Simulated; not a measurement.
# Cs2, PBEsol: a self-consistent calculation at fixed positions

Program: an electronic-structure code (development build), plane waves with its own PAW datasets. The cell is a known structure type with other elements put in, then strained and with its atoms displaced. It was generated, and needn't be a real material.

## Input

Lengths are in Å, energies in eV and positions fractional. Keys for the starting density, mixing and convergence are left out.

```yaml
crystal:
  lattice:
    - [1.963303, 3.496542, -0.012459]
    - [-2.051098, 3.547231, 0.023991]
    - [-0.057472, 0.010497, 6.257812]
  atoms:
    - { symbol: Cs, position: [0.306489, 0.344447, 0.275896] }
    - { symbol: Cs, position: [0.675153, 0.667335, 0.751587] }
kpoints:
  mp_grid: { grid: [5, 5, 3], shift: [0.0, 0.5, 0.5] }
magnetization:
  spin_polarized: false
scf:
  occupations: { method: gaussian, width: 0.1105 }
  lower_state_search: "off"
hamiltonian:
  pseudopotentials: { kind: paw }
  xc: pbesol
basis:
  ecutwfc: 420
```

## Result

- Free energy: -11170.2652 eV per cell, -5585.1326 eV per atom (its zero depends on the PAW datasets)
- Energy extrapolated to zero smearing: -11170.2529 eV per cell
- Valence electrons: 18
- k-points at the start of the run: 38
- Spin: not polarised

Electrons near each atom are the smooth valence density's integral over a sphere (radii in Å: Cs 1.40). The spheres may overlap, only waves up to 11 Å⁻¹ are summed, and the values aren't ionic charges.

| Atom | Electrons |
|---|---|
| Cs 1 | 6.71 |
| Cs 2 | 6.71 |

Long-wave Fourier components of the smooth valence density, as its integral over the cell times exp(-iG·r), in electrons:

| h k l | d, Å | Re | Im |
|---|---|---|---|
| 0 0 1 | 6.257 | -1.02 | 0.09 |
| 0 1 0 | 3.525 | -4.04 | 0.15 |
| 1 1 0 | 3.521 | -4.31 | -0.09 |
| 1 0 0 | 3.450 | -2.95 | -0.17 |
| 0 0 2 | 3.128 | -6.16 | 1.08 |
| 0 1 1 | 3.094 | -5.00 | 0.62 |
| 1 1 1 | 3.072 | 5.30 | -0.35 |
| 1 1 -1 | 3.065 | -4.73 | -0.51 |
| 0 1 -1 | 3.048 | 5.36 | 0.27 |
| 1 0 -1 | 3.039 | 5.64 | 0.82 |
| 1 0 1 | 3.003 | -5.20 | 0.15 |
| 0 1 2 | 2.360 | 1.95 | -0.41 |
| 1 1 2 | 2.342 | 1.27 | -0.20 |
| 1 1 -2 | 2.335 | 1.97 | 0.39 |

This state isn't known to be the ground state.
